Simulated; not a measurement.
# Tl2Si2O8Ag4, r2SCAN: a self-consistent calculation at fixed positions

Program: an electronic-structure code (development build), plane waves with its own PAW datasets. The cell is a known structure type with other elements put in, at an estimated volume. It was generated, and needn't be a real material.

## Input

Lengths are in Å, energies in eV and positions fractional. Keys for the starting density, mixing and convergence are left out.

```yaml
crystal:
  lattice:
    - [7.268354, 0.0, 0.0]
    - [0.0, 5.729358, 0.0]
    - [0.043184, 0.0, 5.649141]
  atoms:
    - { symbol: Tl, position: [0.0, 0.192, 0.001] }
    - { symbol: Tl, position: [0.5, 0.808, 0.501] }
    - { symbol: Si, position: [0.252, 0.698, 0.022] }
    - { symbol: Si, position: [0.752, 0.302, 0.522] }
    - { symbol: O, position: [0.712, 0.587, 0.429] }
    - { symbol: O, position: [0.212, 0.413, 0.929] }
    - { symbol: Ag, position: [0.5, 0.198, 0.001] }
    - { symbol: Ag, position: [0.0, 0.802, 0.501] }
    - { symbol: O, position: [0.299, 0.705, 0.303] }
    - { symbol: O, position: [0.799, 0.295, 0.803] }
    - { symbol: Ag, position: [0.75, 0.7, 0.0] }
    - { symbol: Ag, position: [0.25, 0.3, 0.5] }
    - { symbol: O, position: [0.95, 0.212, 0.352] }
    - { symbol: O, position: [0.45, 0.788, 0.852] }
    - { symbol: O, position: [0.566, 0.15, 0.44] }
    - { symbol: O, position: [0.066, 0.85, 0.94] }
kpoints:
  mp_grid: { grid: [3, 3, 3], shift: [0.5, 0.5, 0.0] }
magnetization:
  spin_polarized: false
scf:
  occupations: { method: fermi_dirac }
  lower_state_search: "off"
hamiltonian:
  pseudopotentials: { kind: paw }
  xc: r2scan
basis:
  ecutwfc: 500
```

## Result

- Free energy: -59155.4382 eV per cell, -3697.2149 eV per atom (its zero depends on the PAW datasets)
- Energy extrapolated to zero smearing: -59155.4030 eV per cell
- Valence electrons: 158
- k-points at the start of the run: 10
- Spin: not polarised

Electrons near each atom are the smooth valence density's integral over a sphere (radii in Å: Tl 1.40, Si 1.40, O 0.95, Ag 1.40). The spheres may overlap, only waves up to 11 Å⁻¹ are summed, and the values aren't ionic charges.

| Atom | Electrons |
|---|---|
| Tl 1 | 11.84 |
| Tl 2 | 11.84 |
| Si 3 | 5.99 |
| Si 4 | 5.99 |
| O 5 | 5.78 |
| O 6 | 5.78 |
| Ag 7 | 17.85 |
| Ag 8 | 17.85 |
| O 9 | 5.90 |
| O 10 | 5.90 |
| Ag 11 | 17.86 |
| Ag 12 | 17.86 |
| O 13 | 5.76 |
| O 14 | 5.76 |
| O 15 | 5.81 |
| O 16 | 5.81 |

Long-wave Fourier components of the smooth valence density, as its integral over the cell times exp(-iG·r), in electrons:

| h k l | d, Å | Re | Im |
|---|---|---|---|
| 0 1 0 | 5.729 | 2.77 | 0.00 |
| 1 1 0 | 4.500 | -14.9 | 5.60 |
| 1 -1 0 | 4.500 | 14.9 | -5.60 |
| 1 0 1 | 4.477 | -7.57 | 14.9 |
| 1 0 -1 | 4.444 | -4.74 | 15.5 |
| 0 1 1 | 4.023 | 0.72 | -7.40 |
| 0 1 -1 | 4.023 | -0.72 | -7.40 |
| 2 0 0 | 3.634 | 11.3 | -0.27 |
| 1 1 1 | 3.528 | -1.25 | -5.35 |
| 1 -1 1 | 3.528 | -1.25 | -5.35 |
| 1 1 -1 | 3.511 | -2.30 | -2.37 |
| 1 -1 -1 | 3.511 | -2.30 | -2.37 |
| 2 1 0 | 3.069 | 36.3 | -0.61 |
| 2 -1 0 | 3.069 | 36.3 | -0.61 |

This state isn't known to be the ground state.
